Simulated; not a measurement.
# Ni2F4, r2SCAN: a self-consistent calculation at fixed positions

Program: an electronic-structure code (development build), plane waves with its own PAW datasets. The cell is strained, with displaced atoms. It was generated, and needn't be a real material.

## Input

Lengths are in Å, energies in eV and positions fractional. Keys for the starting density, mixing and convergence are left out.

```yaml
crystal:
  lattice:
    - [4.776589, -7.0e-05, 0.035909]
    - [-7.0e-05, 4.768007, 0.014243]
    - [0.023815, 0.009446, 3.15137]
  atoms:
    - { symbol: Ni, position: [0.980133, 0.967759, 0.993373], spin: 2.0 }
    - { symbol: Ni, position: [0.510972, 0.48167, 0.498699], spin: -2.0 }
    - { symbol: F, position: [0.309307, 0.308172, 0.049488] }
    - { symbol: F, position: [0.217753, 0.788599, 0.495086] }
    - { symbol: F, position: [0.732076, 0.728093, 0.995958] }
    - { symbol: F, position: [0.801536, 0.20224, 0.480801] }
kpoints:
  mp_grid: { grid: [4, 4, 6], shift: [0.5, 0.0, 0.5] }
magnetization:
  spin_polarized: true
scf:
  occupations: { method: fermi_dirac, width: 0.0345 }
hamiltonian:
  pseudopotentials: { kind: paw }
  xc: r2scan
basis:
  ecutwfc: 500
```

## Result

- Free energy: -14930.1966 eV per cell, -2488.3661 eV per atom (its zero depends on the PAW datasets)
- Energy extrapolated to zero smearing: -14930.1966 eV per cell
- Valence electrons: 64
- k-points at the start of the run: 48
- Spin: collinear
- Total spin moment of the cell: about 0.0 μB

Electrons near each atom are the smooth valence density's integral over a sphere (radii in Å: Ni 1.38, F 0.96). The spheres may overlap, only waves up to 11 Å⁻¹ are summed, and the values aren't ionic charges. The spin moments are the program's own, from other spheres that don't overlap.

| Atom | Electrons | Spin moment, μB |
|---|---|---|
| Ni 1 | 18.00 | 1.56 |
| Ni 2 | 17.39 | -1.68 |
| F 3 | 6.74 | -0.07 |
| F 4 | 6.74 | 0.04 |
| F 5 | 6.87 | 0.00 |
| F 6 | 6.76 | 0.03 |

Long-wave Fourier components of the smooth valence density, as its integral over the cell times exp(-iG·r), in electrons:

| h k l | d, Å | Re | Im |
|---|---|---|---|
| 1 0 0 | 4.776 | 0.19 | 3.17 |
| 0 1 0 | 4.768 | 0.05 | 1.80 |
| 1 -1 0 | 3.374 | 29.4 | -2.96 |
| 1 1 0 | 3.374 | 28.9 | 7.30 |
| 0 0 1 | 3.151 | -0.24 | -1.99 |
| 1 0 1 | 2.649 | 18.9 | 2.41 |
| 0 1 1 | 2.636 | 17.5 | 5.34 |
| 0 1 -1 | 2.622 | 21.8 | 3.45 |
| 1 0 -1 | 2.612 | 21.2 | 0.49 |
| 2 0 0 | 2.388 | 7.18 | 4.47 |
| 0 2 0 | 2.384 | 6.41 | 8.84 |
| 1 1 1 | 2.320 | -16.7 | 5.96 |
| 1 -1 1 | 2.311 | 17.3 | 0.08 |
| 1 -1 -1 | 2.296 | 16.6 | 0.72 |

This state isn't known to be the ground state.
